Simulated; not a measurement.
# TbLi3Pb2Pd4, a composed functional: a self-consistent calculation at fixed positions

Program: an electronic-structure code (development build), plane waves with its own PAW datasets. The cell is a crystal's, with a point defect. It was generated, and needn't be a real material.

## Input

Lengths are in Å, energies in eV and positions fractional. Keys for the starting density, mixing and convergence are left out.

```yaml
crystal:
  lattice:
    - [7.112859, 0.180634, 0.114384]
    - [0.180634, 7.418581, -0.045717]
    - [0.053973, -0.021572, 3.413287]
  atoms:
    - { symbol: Tb, position: [0.174786, 0.670889, 0.525239] }
    - { symbol: Li, position: [0.326408, 0.184694, 0.493954] }
    - { symbol: Li, position: [0.831785, 0.30879, 0.47072] }
    - { symbol: Li, position: [0.668644, 0.828518, 0.50446] }
    - { symbol: Pb, position: [0.973052, 0.993489, 0.975216] }
    - { symbol: Pb, position: [0.515435, 0.508084, 0.049155] }
    - { symbol: Pd, position: [0.375857, 0.877854, 0.000774] }
    - { symbol: Pd, position: [0.154596, 0.383938, 0.976063] }
    - { symbol: Pd, position: [0.626817, 0.139499, 0.06592] }
    - { symbol: Pd, position: [0.876804, 0.630193, 0.006934] }
kpoints:
  mp_grid: { grid: [3, 3, 5], shift: [0.5, 0.0, 0.0] }
magnetization:
  spin_polarized: false
scf:
  occupations: { method: fermi_dirac, width: 0.0141 }
  lower_state_search: "off"
hamiltonian:
  pseudopotentials: { kind: paw }
  xc:
    exchange: { pbe: { weight: 1.0, kappa: 0.592, mu: 0.1022 } }
    correlation: pbesol
basis:
  ecutwfc: 420
```

## Result

- Free energy: -61392.4218 eV per cell, -6139.2422 eV per atom (its zero depends on the PAW datasets)
- Energy extrapolated to zero smearing: -61392.3969 eV per cell
- Valence electrons: 128
- k-points at the start of the run: 23
- Spin: not polarised

Electrons near each atom are the smooth valence density's integral over a sphere (radii in Å: Tb 1.40, Li 1.40, Pb 1.40, Pd 1.40). The spheres may overlap, only waves up to 11 Å⁻¹ are summed, and the values aren't ionic charges.

| Atom | Electrons |
|---|---|
| Tb 1 | 17.20 |
| Li 2 | 2.87 |
| Li 3 | 2.82 |
| Li 4 | 2.85 |
| Pb 5 | 12.14 |
| Pb 6 | 12.16 |
| Pd 7 | 17.32 |
| Pd 8 | 17.36 |
| Pd 9 | 17.28 |
| Pd 10 | 17.39 |

Long-wave Fourier components of the smooth valence density, as its integral over the cell times exp(-iG·r), in electrons:

| h k l | d, Å | Re | Im |
|---|---|---|---|
| 0 1 0 | 7.411 | -7.98 | 13.5 |
| 1 0 0 | 7.104 | 4.25 | -11.5 |
| 1 1 0 | 5.261 | -1.90 | 16.3 |
| 1 -1 0 | 5.005 | -21.7 | 0.25 |
| 0 2 0 | 3.705 | 5.18 | -9.66 |
| 2 0 0 | 3.552 | 1.15 | -6.81 |
| 0 0 1 | 3.412 | 47.7 | -3.48 |
| 1 2 0 | 3.355 | 22.5 | -1.48 |
| 2 1 0 | 3.267 | -16.0 | 8.37 |
| 1 -2 0 | 3.220 | -24.2 | 8.31 |
| 2 -1 0 | 3.142 | 26.5 | 10.1 |
| 0 1 -1 | 3.115 | 7.65 | -5.78 |
| 1 0 1 | 3.115 | 1.98 | 17.2 |
| 0 1 1 | 3.083 | -0.60 | -8.39 |

This state isn't known to be the ground state.
